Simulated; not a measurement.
# Se14Pt7, r2SCAN: a self-consistent calculation at fixed positions

Program: an electronic-structure code (development build), plane waves with its own PAW datasets. The cell is a slab in vacuum. It was generated, and needn't be a real material.

## Input

Lengths are in Å, energies in eV and positions fractional. Keys for the starting density, mixing and convergence are left out.

```yaml
crystal:
  lattice:
    - [3.440268, 0.0, 0.0]
    - [0.035827, 6.28347, 0.0]
    - [0.0, 0.0, 36.73358879]
  atoms:
    - { symbol: Se, position: [0.263921, 0.252856, 0.2822905] }
    - { symbol: Se, position: [0.77153, 0.218316, 0.36338972] }
    - { symbol: Se, position: [0.25971, 0.227932, 0.44696348] }
    - { symbol: Se, position: [0.794229, 0.212207, 0.52694234] }
    - { symbol: Se, position: [0.245513, 0.2395, 0.60972707] }
    - { symbol: Se, position: [0.770624, 0.183868, 0.68755188] }
    - { symbol: Se, position: [0.257831, 0.198961, 0.76860415] }
    - { symbol: Se, position: [0.201966, 0.780549, 0.23139585] }
    - { symbol: Se, position: [0.756898, 0.742997, 0.31008102] }
    - { symbol: Se, position: [0.284095, 0.739655, 0.39171017] }
    - { symbol: Se, position: [0.78099, 0.749078, 0.47425837] }
    - { symbol: Se, position: [0.242394, 0.703962, 0.55027218] }
    - { symbol: Se, position: [0.753012, 0.710465, 0.63369247] }
    - { symbol: Se, position: [0.270719, 0.728706, 0.71651421] }
    - { symbol: Pt, position: [0.759507, 0.994329, 0.26059561] }
    - { symbol: Pt, position: [0.263319, 0.002367, 0.33876168] }
    - { symbol: Pt, position: [0.750893, 0.999113, 0.4192479] }
    - { symbol: Pt, position: [0.226851, 0.971093, 0.50262034] }
    - { symbol: Pt, position: [0.715329, 0.969934, 0.57892486] }
    - { symbol: Pt, position: [0.246509, 0.97146, 0.65466874] }
    - { symbol: Pt, position: [0.821988, 0.953299, 0.74336582] }
kpoints:
  mp_grid: { grid: [5, 3, 1], shift: [0.5, 0.0, 0.0] }
magnetization:
  spin_polarized: false
scf:
  occupations: { method: fermi_dirac }
  lower_state_search: "off"
hamiltonian:
  pseudopotentials: { kind: paw }
  xc: r2scan
efield:
  axis: 3
  dipole_correction: true
  amplitude: -0.169
basis:
  ecutwfc: 500
```

## Result

- Free energy: -164453.1483 eV per cell, -7831.1023 eV per atom (its zero depends on the PAW datasets)
- Energy extrapolated to zero smearing: -164453.0114 eV per cell
- Valence electrons: 350
- k-points at the start of the run: 8
- Spin: not polarised

Electrons near each atom are the smooth valence density's integral over a sphere (radii in Å: Se 1.40, Pt 1.40). The spheres may overlap, only waves up to 11 Å⁻¹ are summed, and the values aren't ionic charges.

| Atom | Electrons |
|---|---|
| Se 1 | 15.05 |
| Se 2 | 15.29 |
| Se 3 | 15.10 |
| Se 4 | 15.24 |
| Se 5 | 15.05 |
| Se 6 | 15.02 |
| Se 7 | 14.99 |
| Se 8 | 15.06 |
| Se 9 | 15.02 |
| Se 10 | 15.01 |
| Se 11 | 15.19 |
| Se 12 | 15.03 |
| Se 13 | 15.06 |
| Se 14 | 15.10 |
| Pt 15 | 17.22 |
| Pt 16 | 17.25 |
| Pt 17 | 17.20 |
| Pt 18 | 17.37 |
| Pt 19 | 17.02 |
| Pt 20 | 17.25 |
| Pt 21 | 17.18 |

Long-wave Fourier components of the smooth valence density, as its integral over the cell times exp(-iG·r), in electrons:

| h k l | d, Å | Re | Im |
|---|---|---|---|
| 0 0 1 | 36.734 | -193 | -0.57 |
| 0 0 2 | 18.367 | -37.7 | -0.53 |
| 0 0 3 | 12.245 | 51.4 | 3.92 |
| 0 0 4 | 9.183 | 36.3 | -5.34 |
| 0 0 5 | 7.347 | -20.3 | 0.71 |
| 0 1 0 | 6.284 | 120 | 15.0 |
| 0 1 1 | 6.194 | -53.1 | -7.85 |
| 0 1 -1 | 6.194 | -73.1 | -7.71 |
| 0 0 6 | 6.122 | -28.1 | 4.10 |
| 0 1 2 | 5.945 | -6.38 | 2.26 |
| 0 1 -2 | 5.945 | -29.9 | -5.68 |
| 0 1 3 | 5.590 | 3.42 | -5.86 |
| 0 1 -3 | 5.590 | 30.0 | 4.46 |
| 0 0 7 | 5.248 | -1.56 | -0.40 |

This state isn't known to be the ground state.
